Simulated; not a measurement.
# Rb2Zr2Cu2Se6, r2SCAN: a self-consistent calculation at fixed positions

Program: an electronic-structure code (development build), plane waves with its own PAW datasets. The cell is a known structure type with other elements put in, then strained and with its atoms displaced. It was generated, and needn't be a real material.

## Input

Lengths are in Å, energies in eV and positions fractional. Keys for the starting density, mixing and convergence are left out.

```yaml
crystal:
  lattice:
    - [3.743988, -0.07017, -0.00166]
    - [2.014393, -7.917541, 0.082671]
    - [0.004345, 0.107691, -10.091374]
  atoms:
    - { symbol: Rb, position: [0.706616, 0.509853, 0.764736] }
    - { symbol: Rb, position: [0.276855, 0.479698, 0.247067] }
    - { symbol: Zr, position: [0.009849, 0.011307, 0.988866] }
    - { symbol: Zr, position: [0.989006, 0.992374, 0.488371] }
    - { symbol: Cu, position: [0.431092, 0.070627, 0.767395] }
    - { symbol: Cu, position: [0.517411, 0.909975, 0.247374] }
    - { symbol: Se, position: [0.385361, 0.215752, 0.952954] }
    - { symbol: Se, position: [0.608609, 0.785132, 0.446779] }
    - { symbol: Se, position: [0.5561, 0.749758, 0.05301] }
    - { symbol: Se, position: [0.367973, 0.236043, 0.555626] }
    - { symbol: Se, position: [0.071452, 0.873489, 0.752134] }
    - { symbol: Se, position: [0.960106, 0.10194, 0.2402] }
kpoints:
  mp_grid: { grid: [5, 3, 2], shift: [0.0, 0.0, 0.5] }
magnetization:
  spin_polarized: false
scf:
  occupations: { method: fermi_dirac }
  lower_state_search: "off"
hamiltonian:
  pseudopotentials: { kind: paw }
  xc: r2scan
basis:
  ecutwfc: 500
```

## Result

- Free energy: -61091.7331 eV per cell, -5090.9778 eV per atom (its zero depends on the PAW datasets)
- Energy extrapolated to zero smearing: -61091.7296 eV per cell
- Valence electrons: 176
- k-points at the start of the run: 15
- Spin: not polarised

Electrons near each atom are the smooth valence density's integral over a sphere (radii in Å: Rb 1.40, Zr 1.40, Cu 1.40, Se 1.40). The spheres may overlap, only waves up to 11 Å⁻¹ are summed, and the values aren't ionic charges.

| Atom | Electrons |
|---|---|
| Rb 1 | 7.46 |
| Rb 2 | 7.47 |
| Zr 3 | 10.14 |
| Zr 4 | 10.00 |
| Cu 5 | 18.92 |
| Cu 6 | 18.99 |
| Se 7 | 15.49 |
| Se 8 | 15.41 |
| Se 9 | 15.18 |
| Se 10 | 15.16 |
| Se 11 | 15.28 |
| Se 12 | 15.35 |

Long-wave Fourier components of the smooth valence density, as its integral over the cell times exp(-iG·r), in electrons:

| h k l | d, Å | Re | Im |
|---|---|---|---|
| 0 0 1 | 10.090 | 4.67 | -0.47 |
| 0 1 0 | 7.877 | 67.7 | 2.99 |
| 0 1 -1 | 6.274 | -14.5 | -1.46 |
| 0 1 1 | 6.146 | 16.0 | -1.94 |
| 0 0 2 | 5.045 | -12.7 | 4.11 |
| 0 1 -2 | 4.290 | -14.6 | -9.42 |
| 0 1 2 | 4.208 | -15.9 | 2.24 |
| 0 2 0 | 3.938 | -2.17 | 0.81 |
| 0 2 -1 | 3.696 | -6.79 | -11.2 |
| 1 1 0 | 3.671 | -25.0 | -11.7 |
| 0 2 1 | 3.643 | 9.85 | -11.5 |
| 1 0 0 | 3.611 | -33.5 | -12.4 |
| 1 1 -1 | 3.454 | 20.0 | -3.97 |
| 1 1 1 | 3.446 | -12.6 | -8.17 |

This state isn't known to be the ground state.
